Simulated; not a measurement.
# SiO2, a composed functional: a self-consistent calculation at fixed positions

Program: an electronic-structure code (development build), plane waves with its own PAW datasets. The cell is a known structure type with other elements put in, at an estimated volume. It was generated, and needn't be a real material.

## Input

Lengths are in Å, energies in eV and positions fractional. Keys for the starting density, mixing and convergence are left out.

```yaml
crystal:
  lattice:
    - [0.0, 2.483669, 2.483669]
    - [2.483669, 0.0, 2.483669]
    - [2.483669, 2.483669, 0.0]
  atoms:
    - { symbol: Si, position: [0.0, 0.0, 0.0] }
    - { symbol: O, position: [0.25, 0.25, 0.25] }
    - { symbol: O, position: [0.75, 0.75, 0.75] }
kpoints:
  mp_grid: { grid: [6, 6, 6], shift: [0.0, 0.0, 0.0] }
magnetization:
  spin_polarized: false
scf:
  occupations: { method: fermi_dirac }
  lower_state_search: "off"
hamiltonian:
  pseudopotentials: { kind: paw }
  xc: { exchange: r2scan, correlation: pbe }
basis:
  ecutwfc: 500
```

## Result

- Free energy: -1774.5787 eV per cell, -591.5262 eV per atom (its zero depends on the PAW datasets)
- Energy extrapolated to zero smearing: -1774.5768 eV per cell
- Valence electrons: 16
- k-points at the start of the run: 16
- Spin: not polarised

Electrons near each atom are the smooth valence density's integral over a sphere (radii in Å: Si 1.40, O 0.95). The spheres may overlap, only waves up to 11 Å⁻¹ are summed, and the values aren't ionic charges.

| Atom | Electrons |
|---|---|
| Si 1 | 3.14 |
| O 2 | 5.66 |
| O 3 | 5.66 |

Long-wave Fourier components of the smooth valence density, as its integral over the cell times exp(-iG·r), in electrons:

| h k l | d, Å | Re | Im |
|---|---|---|---|
| 0 0 1 | 2.868 | 0.69 | 0.00 |
| 0 1 0 | 2.868 | 0.69 | 0.00 |
| 1 0 0 | 2.868 | 0.69 | 0.00 |
| 1 1 1 | 2.868 | 0.69 | 0.00 |
| 0 1 1 | 2.484 | -7.44 | 0.00 |
| 1 0 1 | 2.484 | -7.44 | 0.00 |
| 1 1 0 | 2.484 | -7.44 | 0.00 |
| 1 2 1 | 1.756 | 4.77 | 0.00 |
| 2 1 1 | 1.756 | 4.77 | 0.00 |
| 0 1 -1 | 1.756 | 4.77 | 0.00 |
| 1 0 -1 | 1.756 | 4.77 | 0.00 |
| 1 1 2 | 1.756 | 4.77 | 0.00 |
| 1 -1 0 | 1.756 | 4.77 | 0.00 |
| 0 1 2 | 1.498 | -0.22 | 0.00 |

This state isn't known to be the ground state.
